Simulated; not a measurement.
# MnN, PBE +U: a self-consistent calculation at fixed positions

Program: an electronic-structure code (development build), plane waves with its own PAW datasets. The cell is a known structure type with other elements put in, at an estimated volume. It was generated, and needn't be a real material.

## Input

Lengths are in Å, energies in eV and positions fractional. Keys for the starting density, mixing and convergence are left out.

```yaml
crystal:
  lattice:
    - [0.0, 2.13520004, 2.13520004]
    - [2.13520004, 0.0, 2.13520004]
    - [2.13520004, 2.13520004, 0.0]
  atoms:
    - { symbol: Mn, position: [0.0, 0.0, 0.0], spin: 4.0 }
    - { symbol: "N", position: [0.5, 0.5, 0.5] }
kpoints:
  mp_grid: { grid: [7, 7, 7], shift: [0.0, 0.0, 0.0] }
magnetization:
  spin_polarized: true
scf:
  occupations: { method: fermi_dirac }
hamiltonian:
  pseudopotentials: { kind: paw }
  xc: pbe
  hubbard:
    projectors: all-electron-ortho-atomic
    sites: [{ species: Mn, l: d, u_eff: 6.68 }]
basis:
  ecutwfc: 420
```

## Result

- Free energy: -4280.3807 eV per cell, -2140.1903 eV per atom (its zero depends on the PAW datasets)
- Energy extrapolated to zero smearing: -4280.3726 eV per cell
- Valence electrons: 20
- k-points at the start of the run: 20
- Spin: collinear
- Total spin moment of the cell: about 4.0 μB

Electrons near each atom are the smooth valence density's integral over a sphere (radii in Å: Mn 1.40, N 1.02). The spheres may overlap, only waves up to 11 Å⁻¹ are summed, and the values aren't ionic charges. The spin moments are the program's own, from other spheres that don't overlap.

| Atom | Electrons | Spin moment, μB |
|---|---|---|
| Mn 1 | 14.65 | 3.92 |
| N 2 | 4.92 | -0.39 |

Eigenvalues of the Hubbard occupation matrices (spin up; spin down):

- Mn 1 3d: 0.90 0.90 0.99 0.99 0.99; 0.04 0.04 0.04 0.14 0.14

Long-wave Fourier components of the smooth valence density, as its integral over the cell times exp(-iG·r), in electrons:

| h k l | d, Å | Re | Im |
|---|---|---|---|
| 0 0 1 | 2.466 | 6.19 | 0.00 |
| 0 1 0 | 2.466 | 6.19 | 0.00 |
| 1 0 0 | 2.466 | 6.19 | 0.00 |
| 1 1 1 | 2.466 | 6.19 | 0.00 |
| 0 1 1 | 2.135 | 10.3 | 0.00 |
| 1 0 1 | 2.135 | 10.3 | 0.00 |
| 1 1 0 | 2.135 | 10.3 | 0.00 |
| 0 1 -1 | 1.510 | 6.35 | 0.00 |
| 1 0 -1 | 1.510 | 6.35 | 0.00 |
| 1 1 2 | 1.510 | 6.35 | 0.00 |
| 1 2 1 | 1.510 | 6.35 | 0.00 |
| 1 -1 0 | 1.510 | 6.35 | 0.00 |
| 2 1 1 | 1.510 | 6.35 | 0.00 |
| 1 1 -1 | 1.288 | 3.41 | 0.00 |

This state isn't known to be the ground state.
